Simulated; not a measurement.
# Pb2Pd2O4, PBE: a self-consistent calculation at fixed positions

Program: an electronic-structure code (development build), plane waves with its own PAW datasets. The cell is strained, with displaced atoms. It was generated, and needn't be a real material.

## Input

Lengths are in Å, energies in eV and positions fractional. Keys for the starting density, mixing and convergence are left out.

```yaml
crystal:
  lattice:
    - [0.057541, -0.007452, 4.739443]
    - [4.902003, -2.865467, 2.432495]
    - [4.851913, 2.878369, -2.315684]
  atoms:
    - { symbol: Pb, position: [0.046348, 0.727263, 0.256601] }
    - { symbol: Pb, position: [0.961988, 0.264313, 0.774683] }
    - { symbol: Pd, position: [0.49297, 0.02207, 0.512701] }
    - { symbol: Pd, position: [0.415113, 0.56729, 0.966602] }
    - { symbol: O, position: [0.94022, 0.40114, 0.333429] }
    - { symbol: O, position: [0.515398, 0.113938, 0.192268] }
    - { symbol: O, position: [0.952903, 0.681754, 0.627297] }
    - { symbol: O, position: [0.50473, 0.847803, 0.850765] }
kpoints:
  mp_grid: { grid: [5, 4, 4], shift: [0.0, 0.0, 0.0] }
magnetization:
  spin_polarized: false
scf:
  occupations: { method: fermi_dirac }
  lower_state_search: "off"
hamiltonian:
  pseudopotentials: { kind: paw }
  xc: pbe
basis:
  ecutwfc: 420
```

## Result

- Free energy: -40023.3562 eV per cell, -5002.9195 eV per atom (its zero depends on the PAW datasets)
- Energy extrapolated to zero smearing: -40023.3385 eV per cell
- Valence electrons: 88
- k-points at the start of the run: 42
- Spin: not polarised

Electrons near each atom are the smooth valence density's integral over a sphere (radii in Å: Pb 1.40, Pd 1.40, O 0.95). The spheres may overlap, only waves up to 11 Å⁻¹ are summed, and the values aren't ionic charges.

| Atom | Electrons |
|---|---|
| Pb 1 | 11.93 |
| Pb 2 | 11.82 |
| Pd 3 | 17.49 |
| Pd 4 | 17.30 |
| O 5 | 5.54 |
| O 6 | 5.55 |
| O 7 | 5.59 |
| O 8 | 5.61 |

Long-wave Fourier components of the smooth valence density, as the integral over the cell of the density times exp(-iG·r), in electrons:

| h k l | d, Å | Re | Im |
|---|---|---|---|
| 0 0 1 | 4.950 | -0.43 | 2.62 |
| 0 1 0 | 4.939 | -0.72 | 6.66 |
| 0 1 1 | 4.876 | -14.6 | 5.34 |
| 1 1 0 | 4.303 | -10.0 | 2.05 |
| 1 0 -1 | 4.222 | -4.86 | -4.08 |
| 1 1 -1 | 3.659 | 9.41 | -5.48 |
| 1 0 0 | 3.648 | -7.94 | -3.85 |
| 1 2 0 | 2.951 | -37.4 | 6.36 |
| 1 1 1 | 2.950 | 37.4 | -0.49 |
| 1 0 -2 | 2.903 | -33.0 | -5.13 |
| 1 -1 -1 | 2.893 | 33.1 | 10.2 |
| 0 1 -1 | 2.868 | -18.2 | 4.44 |
| 0 1 2 | 2.831 | 2.10 | -2.64 |
| 0 2 1 | 2.825 | -6.21 | -6.22 |

This state isn't known to be the ground state.
